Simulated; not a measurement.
# O2NaCu, LDA with spin-orbit coupling: a self-consistent calculation at fixed positions

Program: an electronic-structure code (development build), plane waves with its own PAW datasets. The cell is strained, with displaced atoms. It was generated, and needn't be a real material.

## Input

Lengths are in Å, energies in eV and positions fractional. Keys for the starting density, mixing and convergence are left out.

```yaml
crystal:
  lattice:
    - [2.743618, -0.010666, 0.000436]
    - [1.351087, 5.19323, -0.077789]
    - [1.370965, -0.085831, 3.077131]
  atoms:
    - { symbol: O, position: [0.378768, 0.239006, 0.953552] }
    - { symbol: O, position: [0.611508, 0.775929, 0.050698] }
    - { symbol: Na, position: [0.957035, 0.49617, 0.517231] }
    - { symbol: Cu, position: [0.978791, 0.960683, 0.985924], spin: 1, spin_axis: [0.40684, -0.02547, 0.91315] }
kpoints:
  mp_grid: { grid: [7, 4, 6], shift: [0.0, 0.0, 0.5] }
magnetization:
  noncollinear: true
  spin_orbit: true
scf:
  occupations: { method: methfessel_paxton, width: 0.037 }
hamiltonian:
  pseudopotentials: { kind: paw_fr }
  xc: lda
basis:
  ecutwfc: 420
```

## Result

- Free energy: -9130.5168 eV per cell, -2282.6292 eV per atom (its zero depends on the PAW datasets)
- Energy extrapolated to zero smearing: -9130.5168 eV per cell
- Valence electrons: 40
- k-points at the start of the run: 168
- Spin: spinor wavefunctions, with every site's spin moment under 0.01 μB

Electrons near each atom are the smooth valence density's integral over a sphere (radii in Å: O 0.95, Na 1.40, Cu 1.40). The spheres may overlap, only waves up to 11 Å⁻¹ are summed, and the values aren't ionic charges.

| Atom | Electrons |
|---|---|
| O 1 | 5.53 |
| O 2 | 5.92 |
| Na 3 | 8.64 |
| Cu 4 | 20.38 |

Long-wave Fourier components of the smooth valence density, as its integral over the cell times exp(-iG·r), in electrons:

| h k l | d, Å | Re | Im |
|---|---|---|---|
| 0 1 0 | 5.195 | 9.88 | 3.85 |
| 0 0 1 | 3.075 | 16.3 | 1.88 |
| 0 1 -1 | 2.695 | 18.2 | 3.11 |
| 0 1 1 | 2.600 | 22.0 | 3.73 |
| 0 2 0 | 2.597 | 10.2 | 7.41 |
| 1 0 1 | 2.449 | 2.82 | 1.87 |
| 1 1 0 | 2.441 | 0.56 | 3.10 |
| 1 0 0 | 2.431 | 13.1 | 3.22 |
| 1 1 1 | 2.422 | 10.6 | 7.14 |
| 1 -1 1 | 2.053 | 21.9 | 0.78 |
| 1 2 0 | 2.039 | 18.0 | 8.17 |
| 0 2 -1 | 2.026 | -0.81 | 4.17 |
| 1 -1 0 | 2.021 | 9.68 | -2.33 |
| 1 2 1 | 2.007 | 5.16 | 6.14 |

This state isn't known to be the ground state.
